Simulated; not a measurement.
# Y2Mn2O6, r2SCAN: a self-consistent calculation at fixed positions

Program: an electronic-structure code (development build), plane waves with its own PAW datasets. The cell is a slab in vacuum. It was generated, and needn't be a real material.

## Input

Lengths are in Å, energies in eV and positions fractional. Keys for the starting density, mixing and convergence are left out.

```yaml
crystal:
  lattice:
    - [3.399433, 0.0, 0.0]
    - [0.342053, -11.305521, 0.0]
    - [0.0, 0.0, 19.26322147]
  atoms:
    - { symbol: "Y", position: [0.254796, 0.992109, 0.50266624] }
    - { symbol: "Y", position: [0.229821, 0.504494, 0.49514801] }
    - { symbol: Mn, position: [0.712182, 0.251084, 0.44750489] }
    - { symbol: Mn, position: [0.73603, 0.729507, 0.55874463] }
    - { symbol: O, position: [0.270328, 0.2339, 0.50039869] }
    - { symbol: O, position: [0.252884, 0.749701, 0.49902741] }
    - { symbol: O, position: [0.735269, 0.082794, 0.44125537] }
    - { symbol: O, position: [0.740497, 0.590054, 0.55437802] }
    - { symbol: O, position: [0.732398, 0.404017, 0.44475318] }
    - { symbol: O, position: [0.723542, 0.904606, 0.55731168] }
kpoints:
  mp_grid: { grid: [5, 2, 1], shift: [0.5, 0.5, 0.0] }
magnetization:
  spin_polarized: false
scf:
  occupations: { method: fermi_dirac }
  lower_state_search: "off"
hamiltonian:
  pseudopotentials: { kind: paw }
  xc: r2scan
efield:
  axis: 3
  dipole_correction: true
basis:
  ecutwfc: 500
```

## Result

- Free energy: -18940.5152 eV per cell, -1894.0515 eV per atom (its zero depends on the PAW datasets)
- Energy extrapolated to zero smearing: -18940.3501 eV per cell
- Valence electrons: 88
- k-points at the start of the run: 5
- Spin: not polarised

Electrons near each atom are the smooth valence density's integral over a sphere (radii in Å: Y 1.40, Mn 1.40, O 0.95). The spheres may overlap, only waves up to 11 Å⁻¹ are summed, and the values aren't ionic charges.

| Atom | Electrons |
|---|---|
| Y 1 | 8.86 |
| Y 2 | 8.84 |
| Mn 3 | 15.41 |
| Mn 4 | 15.68 |
| O 5 | 5.59 |
| O 6 | 5.54 |
| O 7 | 5.68 |
| O 8 | 5.93 |
| O 9 | 5.79 |
| O 10 | 5.71 |

Long-wave Fourier components of the smooth valence density, as its integral over the cell times exp(-iG·r), in electrons:

| h k l | d, Å | Re | Im |
|---|---|---|---|
| 0 0 1 | 19.263 | -83.6 | 0.29 |
| 0 1 0 | 11.306 | -1.01 | 0.91 |
| 0 1 1 | 9.750 | -13.2 | -1.03 |
| 0 1 -1 | 9.750 | 15.2 | -0.39 |
| 0 0 2 | 9.632 | 71.3 | -0.40 |
| 0 1 2 | 7.332 | 25.0 | 0.72 |
| 0 1 -2 | 7.332 | -26.8 | -0.34 |
| 0 0 3 | 6.421 | -53.7 | 0.24 |
| 0 2 0 | 5.653 | -11.1 | -3.34 |
| 0 1 3 | 5.583 | -32.5 | -0.08 |
| 0 1 -3 | 5.583 | 33.9 | 1.04 |
| 0 2 1 | 5.424 | 11.3 | 2.51 |
| 0 2 -1 | 5.424 | 9.19 | 3.76 |
| 0 2 2 | 4.875 | -9.68 | -1.57 |

This state isn't known to be the ground state.
